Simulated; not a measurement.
# Ga4S4, Hartree-Fock: a self-consistent calculation at fixed positions

Program: an electronic-structure code (development build), plane waves with its own PAW datasets. The cell is strained, with displaced atoms. It was generated, and needn't be a real material.

## Input

Lengths are in Å, energies in eV and positions fractional. Keys for the starting density, mixing and convergence are left out.

```yaml
crystal:
  lattice:
    - [1.744862, 3.098755, -0.077504]
    - [-1.836803, 3.151838, -0.036014]
    - [-0.179386, -0.283367, 15.791843]
  atoms:
    - { symbol: Ga, position: [0.360266, 0.301732, 0.186144] }
    - { symbol: Ga, position: [0.660276, 0.645285, 0.674741] }
    - { symbol: Ga, position: [0.350267, 0.348591, 0.32451] }
    - { symbol: Ga, position: [0.714546, 0.600338, 0.821731] }
    - { symbol: S, position: [0.260253, 0.339088, 0.586994] }
    - { symbol: S, position: [0.633082, 0.666599, 0.090063] }
    - { symbol: S, position: [0.373216, 0.303132, 0.896372] }
    - { symbol: S, position: [0.67899, 0.676292, 0.392889] }
kpoints:
  mp_grid: { grid: [4, 3, 1], shift: [0, 0, 0] }
magnetization:
  spin_polarized: false
scf:
  occupations: { method: fermi_dirac }
hamiltonian:
  pseudopotentials: { kind: paw }
  xc: hf
basis:
  ecutwfc: 420
```

## Result

The hybrid ran on the mesh above. Its free energy and density were then corrected to a 6×6×2 mesh, by adding the change that a PBE run showed between the two meshes.

- Free energy: -18535.0573 eV per cell, -2316.8822 eV per atom (its zero depends on the PAW datasets)
- Valence electrons: 76
- k-points at the start of the run: 7
- Spin: not polarised

Electrons near each atom are the smooth valence density's integral over a sphere (radii in Å: Ga 1.40, S 1.32). The spheres may overlap, only waves up to 11 Å⁻¹ are summed, and the values aren't ionic charges.

| Atom | Electrons |
|---|---|
| Ga 1 | 11.95 |
| Ga 2 | 11.95 |
| Ga 3 | 12.32 |
| Ga 4 | 12.13 |
| S 5 | 5.33 |
| S 6 | 5.24 |
| S 7 | 5.41 |
| S 8 | 5.46 |

Long-wave Fourier components of the smooth valence density, as its integral over the cell times exp(-iG·r), in electrons:

| h k l | d, Å | Re | Im |
|---|---|---|---|
| 0 0 1 | 15.781 | -0.98 | -0.48 |
| 0 0 2 | 7.890 | -22.6 | 1.35 |
| 0 0 3 | 5.260 | 0.70 | 1.88 |
| 0 0 4 | 3.945 | -20.1 | -2.37 |
| 0 0 5 | 3.156 | 2.21 | -1.52 |
| 0 1 0 | 3.147 | -27.0 | -3.62 |
| 1 1 0 | 3.123 | -21.0 | -1.29 |
| 0 1 1 | 3.088 | -19.4 | -5.01 |
| 1 1 -1 | 3.085 | -24.3 | -1.04 |
| 0 1 -1 | 3.085 | 21.3 | 3.05 |
| 1 0 0 | 3.066 | -23.5 | 1.98 |
| 1 1 1 | 3.042 | 25.8 | 0.07 |
| 1 0 -1 | 3.032 | 22.3 | -3.03 |
| 1 0 1 | 2.989 | -23.0 | 5.87 |

This state isn't known to be the ground state.
